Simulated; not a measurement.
# Ca2Ti2N4, a composed functional: a self-consistent calculation at fixed positions

Program: an electronic-structure code (development build), plane waves with its own PAW datasets. The cell matches entry 4002732 of the Crystallography Open Database, at 1.015 times its volume per atom.

## Input

Lengths are in Å, energies in eV and positions fractional. Keys for the starting density, mixing and convergence are left out.

```yaml
crystal:
  lattice:
    - [3.956418, 0.0, 0.0]
    - [0.0, 3.631382, 0.0]
    - [0.0, 0.0, 7.580262]
  atoms:
    - { symbol: Ca, position: [0.25, 0.75, 0.849] }
    - { symbol: Ca, position: [0.75, 0.25, 0.151] }
    - { symbol: Ti, position: [0.25, 0.75, 0.414] }
    - { symbol: Ti, position: [0.75, 0.25, 0.586] }
    - { symbol: "N", position: [0.25, 0.25, 0.5255] }
    - { symbol: "N", position: [0.75, 0.75, 0.4745] }
    - { symbol: "N", position: [0.25, 0.75, 0.1632] }
    - { symbol: "N", position: [0.75, 0.25, 0.8368] }
kpoints:
  mp_grid: { grid: [5, 5, 3], shift: [0.5, 0.5, 0.5] }
magnetization:
  spin_polarized: false
scf:
  occupations: { method: gaussian, width: 0.1839 }
  lower_state_search: "off"
hamiltonian:
  pseudopotentials: { kind: paw }
  xc: { exchange: r2scan, correlation: pbe }
basis:
  ecutwfc: 500
```

## Result

- Free energy: -10204.6112 eV per cell, -1275.5764 eV per atom (its zero depends on the PAW datasets)
- Energy extrapolated to zero smearing: -10204.6112 eV per cell
- Valence electrons: 64
- k-points at the start of the run: 18
- Spin: not polarised

Electrons near each atom are the smooth valence density's integral over a sphere (radii in Å: Ca 1.40, Ti 1.40, N 1.02). The spheres may overlap, only waves up to 11 Å⁻¹ are summed, and the values aren't ionic charges.

| Atom | Electrons |
|---|---|
| Ca 1 | 8.46 |
| Ca 2 | 8.46 |
| Ti 3 | 11.88 |
| Ti 4 | 11.88 |
| N 5 | 5.09 |
| N 6 | 5.09 |
| N 7 | 4.85 |
| N 8 | 4.85 |

Long-wave Fourier components of the smooth valence density, as its integral over the cell times exp(-iG·r), in electrons:

| h k l | d, Å | Re | Im |
|---|---|---|---|
| 0 0 1 | 7.580 | -12.7 | 0.00 |
| 0 0 2 | 3.790 | 7.56 | 0.00 |
| 1 0 1 | 3.507 | -3.64 | 0.00 |
| 1 0 -1 | 3.507 | 3.64 | 0.00 |
| 0 1 1 | 3.275 | 5.91 | 0.00 |
| 0 1 -1 | 3.275 | -5.91 | 0.00 |
| 1 0 2 | 2.737 | 13.8 | 0.00 |
| 1 0 -2 | 2.737 | -13.8 | 0.00 |
| 1 1 0 | 2.675 | 23.2 | 0.00 |
| 1 -1 0 | 2.675 | -23.2 | 0.00 |
| 0 1 2 | 2.622 | -17.4 | 0.00 |
| 0 1 -2 | 2.622 | 17.4 | 0.00 |
| 0 0 3 | 2.527 | -20.0 | 0.00 |
| 1 1 1 | 2.523 | 3.92 | 0.00 |

This state isn't known to be the ground state.
